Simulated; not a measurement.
# GeBaAg2Se4, r2SCAN: a self-consistent calculation at fixed positions

Program: an electronic-structure code (development build), plane waves with its own PAW datasets. The cell is disordered. It was generated, and needn't be a real material.

## Input

Lengths are in Å, energies in eV and positions fractional. Keys for the starting density, mixing and convergence are left out.

```yaml
crystal:
  lattice:
    - [6.217921, -0.330711, 0.899069]
    - [-1.051859, 5.010622, -0.026984]
    - [-0.096925, -1.404326, 6.959161]
  atoms:
    - { symbol: Ge, position: [0.833232, 0.21201, 0.93394] }
    - { symbol: Ba, position: [0.19714, 0.564579, 0.248481] }
    - { symbol: Ag, position: [0.650574, 0.387416, 0.319267] }
    - { symbol: Ag, position: [0.264827, 0.170694, 0.58655] }
    - { symbol: Se, position: [0.506414, 0.769381, 0.664844] }
    - { symbol: Se, position: [0.874422, 0.521586, 0.660296] }
    - { symbol: Se, position: [0.142205, 0.893461, 0.909299] }
    - { symbol: Se, position: [0.687535, 0.699911, 0.011099] }
kpoints:
  mp_grid: { grid: [3, 4, 3], shift: [0.5, 0.0, 0.0] }
magnetization:
  spin_polarized: false
scf:
  occupations: { method: gaussian, width: 0.0521 }
  lower_state_search: "off"
hamiltonian:
  pseudopotentials: { kind: paw }
  xc: r2scan
basis:
  ecutwfc: 500
```

## Result

- Free energy: -47387.1461 eV per cell, -5923.3933 eV per atom (its zero depends on the PAW datasets)
- Energy extrapolated to zero smearing: -47387.1443 eV per cell
- Valence electrons: 126
- k-points at the start of the run: 19
- Spin: not polarised

Electrons near each atom are the smooth valence density's integral over a sphere (radii in Å: Ge 1.40, Ba 1.40, Ag 1.40, Se 1.40). The spheres may overlap, only waves up to 11 Å⁻¹ are summed, and the values aren't ionic charges.

| Atom | Electrons |
|---|---|
| Ge 1 | 12.61 |
| Ba 2 | 7.35 |
| Ag 3 | 17.94 |
| Ag 4 | 17.88 |
| Se 5 | 14.80 |
| Se 6 | 14.95 |
| Se 7 | 14.90 |
| Se 8 | 14.99 |

Long-wave Fourier components of the smooth valence density, as the integral over the cell of the density times exp(-iG·r), in electrons:

| h k l | d, Å | Re | Im |
|---|---|---|---|
| 0 0 1 | 6.933 | 1.17 | 22.6 |
| 1 0 0 | 6.057 | -3.75 | 13.7 |
| 0 1 0 | 4.880 | -12.8 | 3.22 |
| 1 0 1 | 4.784 | 22.5 | 24.9 |
| 1 0 -1 | 4.367 | 5.73 | 5.80 |
| 0 1 -1 | 4.349 | 23.3 | 0.59 |
| 1 -1 0 | 4.330 | 3.66 | -21.3 |
| 1 -1 1 | 4.088 | -3.81 | 9.32 |
| 0 1 1 | 3.708 | 0.05 | 31.5 |
| 0 0 2 | 3.467 | 6.31 | -6.29 |
| 1 1 0 | 3.427 | 2.18 | -36.4 |
| 1 -1 -1 | 3.362 | 3.95 | 9.62 |
| 1 1 -1 | 3.156 | -0.68 | 19.7 |
| 1 0 2 | 3.135 | -1.83 | 7.62 |

This state isn't known to be the ground state.
